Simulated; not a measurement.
# GeS4Na3, r2SCAN: a self-consistent calculation at fixed positions

Program: an electronic-structure code (development build), plane waves with its own PAW datasets. The cell is a known structure type with other elements put in, at an estimated volume. It was generated, and needn't be a real material.

## Input

Lengths are in Å, energies in eV and positions fractional. Keys for the starting density, mixing and convergence are left out.

```yaml
crystal:
  lattice:
    - [-3.591744, 3.591744, 3.591744]
    - [3.591744, -3.591744, 3.591744]
    - [3.591744, 3.591744, -3.591744]
  atoms:
    - { symbol: Ge, position: [0.0, 0.0, 0.0] }
    - { symbol: S, position: [0.3804, 0.3804, 0.3804] }
    - { symbol: S, position: [0.6196, 0.0, 0.0] }
    - { symbol: S, position: [0.0, 0.0, 0.6196] }
    - { symbol: S, position: [0.0, 0.6196, 0.0] }
    - { symbol: Na, position: [0.0, 0.5, 0.5] }
    - { symbol: Na, position: [0.5, 0.0, 0.5] }
    - { symbol: Na, position: [0.5, 0.5, 0.0] }
kpoints:
  mp_grid: { grid: [4, 4, 4], shift: [0.0, 0.0, 0.0] }
magnetization:
  spin_polarized: false
scf:
  occupations: { method: fermi_dirac, width: 0.0634 }
  lower_state_search: "off"
hamiltonian:
  pseudopotentials: { kind: paw }
  xc: r2scan
basis:
  ecutwfc: 500
```

## Result

- Free energy: -12398.6640 eV per cell, -1549.8330 eV per atom (its zero depends on the PAW datasets)
- Energy extrapolated to zero smearing: -12398.6177 eV per cell
- Valence electrons: 65
- k-points at the start of the run: 8
- Spin: not polarised

Electrons near each atom are the smooth valence density's integral over a sphere (radii in Å: Ge 1.40, S 1.32, Na 1.40). The spheres may overlap, only waves up to 11 Å⁻¹ are summed, and the values aren't ionic charges.

| Atom | Electrons |
|---|---|
| Ge 1 | 12.92 |
| S 2 | 5.20 |
| S 3 | 5.20 |
| S 4 | 5.20 |
| S 5 | 5.20 |
| Na 6 | 8.18 |
| Na 7 | 8.18 |
| Na 8 | 8.18 |

Long-wave Fourier components of the smooth valence density, as its integral over the cell times exp(-iG·r), in electrons:

| h k l | d, Å | Re | Im |
|---|---|---|---|
| 0 0 1 | 5.080 | 6.52 | 0.00 |
| 0 1 0 | 5.080 | 6.52 | 0.00 |
| 0 1 -1 | 5.080 | 6.52 | 0.00 |
| 1 0 0 | 5.080 | 6.52 | 0.00 |
| 1 0 -1 | 5.080 | 6.52 | 0.00 |
| 1 -1 0 | 5.080 | 6.52 | 0.00 |
| 1 1 -1 | 3.592 | 21.7 | 0.00 |
| 1 -1 1 | 3.592 | 21.7 | 0.00 |
| 1 -1 -1 | 3.592 | 21.7 | 0.00 |
| 0 1 1 | 2.933 | 1.82 | 6.05 |
| 0 1 -2 | 2.933 | 1.82 | 6.05 |
| 1 0 1 | 2.933 | 1.82 | 6.05 |
| 1 0 -2 | 2.933 | 1.82 | 6.05 |
| 1 -2 0 | 2.933 | 1.82 | 6.05 |

This state isn't known to be the ground state.
